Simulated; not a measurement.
# K4ZnAs2, PBE: a self-consistent calculation at fixed positions

Program: an electronic-structure code (development build), plane waves with its own PAW datasets. The cell is strained, with displaced atoms. It was generated, and needn't be a real material.

## Input

Lengths are in Å, energies in eV and positions fractional. Keys for the starting density, mixing and convergence are left out.

```yaml
crystal:
  lattice:
    - [5.812244, -0.067689, -0.06446]
    - [2.847089, 5.006979, -0.041846]
    - [2.786105, 1.629139, 8.685589]
  atoms:
    - { symbol: K, position: [0.761599, 0.797461, 0.634157] }
    - { symbol: K, position: [0.245505, 0.186382, 0.364867] }
    - { symbol: K, position: [0.59333, 0.630683, 0.161341] }
    - { symbol: K, position: [0.399458, 0.392742, 0.842179] }
    - { symbol: Zn, position: [0.000412, 0.002603, 0.004657] }
    - { symbol: As, position: [0.911243, 0.921767, 0.252829] }
    - { symbol: As, position: [0.093944, 0.057542, 0.757408] }
kpoints:
  mp_grid: { grid: [4, 4, 2], shift: [0.0, 0.0, 0.5] }
magnetization:
  spin_polarized: false
scf:
  occupations: { method: fermi_dirac }
  lower_state_search: "off"
hamiltonian:
  pseudopotentials: { kind: paw }
  xc: pbe
basis:
  ecutwfc: 420
```

## Result

- Free energy: -19185.3031 eV per cell, -2740.7576 eV per atom (its zero depends on the PAW datasets)
- Energy extrapolated to zero smearing: -19185.3023 eV per cell
- Valence electrons: 78
- k-points at the start of the run: 16
- Spin: not polarised

Electrons near each atom are the smooth valence density's integral over a sphere (radii in Å: K 1.40, Zn 1.40, As 1.40). The spheres may overlap, only waves up to 11 Å⁻¹ are summed, and the values aren't ionic charges.

| Atom | Electrons |
|---|---|
| K 1 | 7.83 |
| K 2 | 7.82 |
| K 3 | 7.83 |
| K 4 | 7.84 |
| Zn 5 | 11.67 |
| As 6 | 14.15 |
| As 7 | 14.15 |

Long-wave Fourier components of the smooth valence density, as its integral over the cell times exp(-iG·r), in electrons:

| h k l | d, Å | Re | Im |
|---|---|---|---|
| 0 0 1 | 8.719 | 9.77 | -0.47 |
| 1 0 0 | 5.008 | 21.7 | -0.65 |
| 0 1 0 | 4.953 | 28.6 | 2.35 |
| 1 1 1 | 4.876 | 26.9 | 0.60 |
| 1 0 1 | 4.712 | 14.3 | -0.81 |
| 0 1 1 | 4.696 | 10.9 | -0.97 |
| 1 1 0 | 4.691 | 14.3 | -0.01 |
| 0 0 2 | 4.360 | -22.2 | 1.15 |
| 1 0 -1 | 4.049 | -5.80 | -0.56 |
| 0 1 -1 | 4.000 | -6.03 | 0.24 |
| 1 1 2 | 3.923 | -8.58 | 0.55 |
| 1 1 -1 | 3.648 | 12.0 | -1.60 |
| 0 1 2 | 3.622 | 10.0 | -1.13 |
| 1 0 2 | 3.615 | 12.2 | 0.75 |

This state isn't known to be the ground state.
